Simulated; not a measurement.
# I4Mo4O2, r2SCAN with spin-orbit coupling: a self-consistent calculation at fixed positions

Program: an electronic-structure code (development build), plane waves with its own PAW datasets. The cell is a known structure type with other elements put in, then strained and with its atoms displaced. It was generated, and needn't be a real material.

## Input

Lengths are in Å, energies in eV and positions fractional. Keys for the starting density, mixing and convergence are left out.

```yaml
crystal:
  lattice:
    - [-0.1082, -0.022811, 6.066301]
    - [6.849366, 0.038424, -0.123866]
    - [3.512361, 6.190096, -3.117904]
  atoms:
    - { symbol: I, position: [0.848861, 0.293763, 0.713103] }
    - { symbol: I, position: [0.139242, 0.699406, 0.283789] }
    - { symbol: I, position: [0.662547, 0.996182, 0.311208] }
    - { symbol: I, position: [0.353378, 0.999253, 0.703228] }
    - { symbol: Mo, position: [0.573671, 0.595523, 0.172784] }
    - { symbol: Mo, position: [0.421674, 0.413928, 0.81394] }
    - { symbol: Mo, position: [0.919545, 0.796672, 0.817095] }
    - { symbol: Mo, position: [0.093943, 0.245398, 0.168167] }
    - { symbol: O, position: [0.251982, 0.496639, 0.003346] }
    - { symbol: O, position: [0.755946, 0.505869, 0.001832] }
kpoints:
  mp_grid: { grid: [4, 3, 3], shift: [0.5, 0.0, 0.5] }
magnetization:
  noncollinear: true
  spin_orbit: true
scf:
  occupations: { method: fermi_dirac }
hamiltonian:
  pseudopotentials: { kind: paw_fr }
  xc: r2scan
basis:
  ecutwfc: 500
```

## Result

- Free energy: -51036.6626 eV per cell, -5103.6663 eV per atom (its zero depends on the PAW datasets)
- Energy extrapolated to zero smearing: -51036.3578 eV per cell
- Valence electrons: 136
- k-points at the start of the run: 18
- Spin: spinor wavefunctions, with every site's spin moment under 0.01 μB

Electrons near each atom are the smooth valence density's integral over a sphere (radii in Å: I 1.40, Mo 1.40, O 0.95). The spheres may overlap, only waves up to 11 Å⁻¹ are summed, and the values aren't ionic charges.

| Atom | Electrons |
|---|---|
| I 1 | 15.05 |
| I 2 | 15.05 |
| I 3 | 15.04 |
| I 4 | 15.04 |
| Mo 5 | 12.19 |
| Mo 6 | 12.14 |
| Mo 7 | 12.15 |
| Mo 8 | 12.25 |
| O 9 | 5.64 |
| O 10 | 5.59 |

Long-wave Fourier components of the smooth valence density, as its integral over the cell times exp(-iG·r), in electrons:

| h k l | d, Å | Re | Im |
|---|---|---|---|
| 0 0 1 | 6.159 | 15.8 | 1.12 |
| 0 1 1 | 6.012 | -7.44 | 3.14 |
| 0 1 0 | 5.956 | -6.46 | 0.45 |
| 1 0 -1 | 5.455 | 2.65 | -0.66 |
| 1 0 0 | 5.425 | 0.69 | 0.35 |
| 1 -1 -1 | 4.622 | -2.01 | 0.00 |
| 1 1 0 | 4.460 | 2.36 | 2.66 |
| 1 -1 -2 | 3.720 | 7.87 | 1.11 |
| 1 -1 0 | 3.674 | -4.89 | 2.34 |
| 1 1 1 | 3.616 | 9.48 | 1.27 |
| 1 1 -1 | 3.609 | -5.99 | -4.86 |
| 0 1 2 | 3.538 | -29.7 | 3.16 |
| 0 1 -1 | 3.505 | -35.4 | -2.73 |
| 0 2 1 | 3.423 | -28.5 | 2.23 |

A later search on this cell and these settings reached a state 549 meV per atom lower, so the state above isn't the ground state.
